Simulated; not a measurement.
# HgSe, PBE: a self-consistent calculation at fixed positions

Program: an electronic-structure code (development build), plane waves with its own PAW datasets. The cell matches entry 1538962 of the Crystallography Open Database, at 0.968 times its volume per atom.

## Input

Lengths are in Å, energies in eV and positions fractional. Keys for the starting density, mixing and convergence are left out.

```yaml
crystal:
  lattice:
    - [0.0, 3.003168, 3.003168]
    - [3.003168, 0.0, 3.003168]
    - [3.003168, 3.003168, 0.0]
  atoms:
    - { symbol: Hg, position: [0.0, 0.0, 0.0] }
    - { symbol: Se, position: [0.25, 0.25, 0.25] }
kpoints:
  mp_grid: { grid: [5, 5, 5], shift: [0.0, 0.0, 0.0] }
magnetization:
  spin_polarized: false
scf:
  occupations: { method: tetrahedron }
  lower_state_search: "off"
hamiltonian:
  pseudopotentials: { kind: paw }
  xc: pbe
basis:
  ecutwfc: 420
```

## Result

- Free energy: -19282.7929 eV per cell, -9641.3965 eV per atom (its zero depends on the PAW datasets)
- Valence electrons: 36
- k-points at the start of the run: 10
- Spin: not polarised

Electrons near each atom are the smooth valence density's integral over a sphere (radii in Å: Hg 1.40, Se 1.40). The spheres may overlap, only waves up to 11 Å⁻¹ are summed, and the values aren't ionic charges.

| Atom | Electrons |
|---|---|
| Hg 1 | 18.70 |
| Se 2 | 15.14 |

Long-wave Fourier components of the smooth valence density, as its integral over the cell times exp(-iG·r), in electrons:

| h k l | d, Å | Re | Im |
|---|---|---|---|
| 0 0 1 | 3.468 | 13.9 | -11.8 |
| 0 1 0 | 3.468 | 13.9 | -11.8 |
| 1 0 0 | 3.468 | 13.9 | -11.8 |
| 1 1 1 | 3.468 | 13.9 | 11.8 |
| 0 1 1 | 3.003 | 1.61 | 0.00 |
| 1 0 1 | 3.003 | 1.61 | 0.00 |
| 1 1 0 | 3.003 | 1.61 | 0.00 |
| 0 1 -1 | 2.124 | 16.8 | 0.00 |
| 1 0 -1 | 2.124 | 16.8 | 0.00 |
| 1 1 2 | 2.124 | 16.8 | 0.00 |
| 1 2 1 | 2.124 | 16.8 | 0.00 |
| 1 -1 0 | 2.124 | 16.8 | 0.00 |
| 2 1 1 | 2.124 | 16.8 | 0.00 |
| 0 1 2 | 1.811 | 6.52 | 6.99 |

This state isn't known to be the ground state.
